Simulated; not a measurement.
# PrBr6ZrRb2, r2SCAN: a self-consistent calculation at fixed positions

Program: an electronic-structure code (development build), plane waves with its own PAW datasets. The cell is a known structure type with other elements put in, at an estimated volume. It was generated, and needn't be a real material.

## Input

Lengths are in Å, energies in eV and positions fractional. Keys for the starting density, mixing and convergence are left out.

```yaml
crystal:
  lattice:
    - [0.0, 7.736801, 0.0]
    - [7.736801, 0.0, 0.0]
    - [3.8684, 3.8684, -5.543082]
  atoms:
    - { symbol: Pr, position: [0.0, 0.0, 0.0] }
    - { symbol: Br, position: [0.2501, 0.2501, 0.4998] }
    - { symbol: Br, position: [0.7499, 0.7499, 0.5002] }
    - { symbol: Zr, position: [0.5, 0.5, 0.0] }
    - { symbol: Br, position: [0.2507, 0.2507, 0.0] }
    - { symbol: Br, position: [0.2507, 0.7493, 0.0] }
    - { symbol: Br, position: [0.7493, 0.7493, 0.0] }
    - { symbol: Br, position: [0.7493, 0.2507, 0.0] }
    - { symbol: Rb, position: [0.75, 0.25, 0.5] }
    - { symbol: Rb, position: [0.25, 0.75, 0.5] }
kpoints:
  mp_grid: { grid: [3, 3, 3], shift: [0.0, 0.0, 0.0] }
magnetization:
  spin_polarized: false
scf:
  occupations: { method: gaussian, width: 0.0645 }
  lower_state_search: standard
hamiltonian:
  pseudopotentials: { kind: paw }
  xc: r2scan
basis:
  ecutwfc: 500
```

## Result

- Free energy: -34471.3927 eV per cell, -3447.1393 eV per atom (its zero depends on the PAW datasets)
- Valence electrons: 85
- Spin: not polarised

Electrons near each atom are the smooth valence density's integral over a sphere (radii in Å: Pr 1.40, Br 1.40, Zr 1.40, Rb 1.40). The spheres may overlap, only waves up to 11 Å⁻¹ are summed, and the values aren't ionic charges.

| Atom | Electrons |
|---|---|
| Pr 1 | 10.63 |
| Br 2 | 6.20 |
| Br 3 | 6.20 |
| Zr 4 | 10.04 |
| Br 5 | 6.21 |
| Br 6 | 6.21 |
| Br 7 | 6.21 |
| Br 8 | 6.21 |
| Rb 9 | 7.43 |
| Rb 10 | 7.43 |

Long-wave Fourier components of the smooth valence density, as its integral over the cell times exp(-iG·r), in electrons:

| h k l | d, Å | Re | Im |
|---|---|---|---|
| 0 1 0 | 6.345 | 0.36 | 0.00 |
| 0 1 1 | 6.345 | 0.36 | 0.00 |
| 1 0 0 | 6.345 | 0.36 | 0.00 |
| 1 0 1 | 6.345 | 0.36 | 0.00 |
| 0 0 1 | 5.543 | 16.6 | 0.00 |
| 1 1 1 | 5.471 | 16.5 | 0.00 |
| 1 -1 0 | 5.471 | 16.5 | 0.00 |
| 1 1 2 | 3.894 | 17.6 | 0.00 |
| 1 1 0 | 3.894 | 17.6 | 0.00 |
| 1 -1 1 | 3.894 | 17.6 | 0.00 |
| 1 -1 -1 | 3.894 | 17.6 | 0.00 |
| 0 2 1 | 3.868 | 17.5 | 0.00 |
| 2 0 1 | 3.868 | 17.5 | 0.00 |
| 0 1 2 | 3.334 | -0.19 | 0.00 |

This state isn't known to be the ground state.
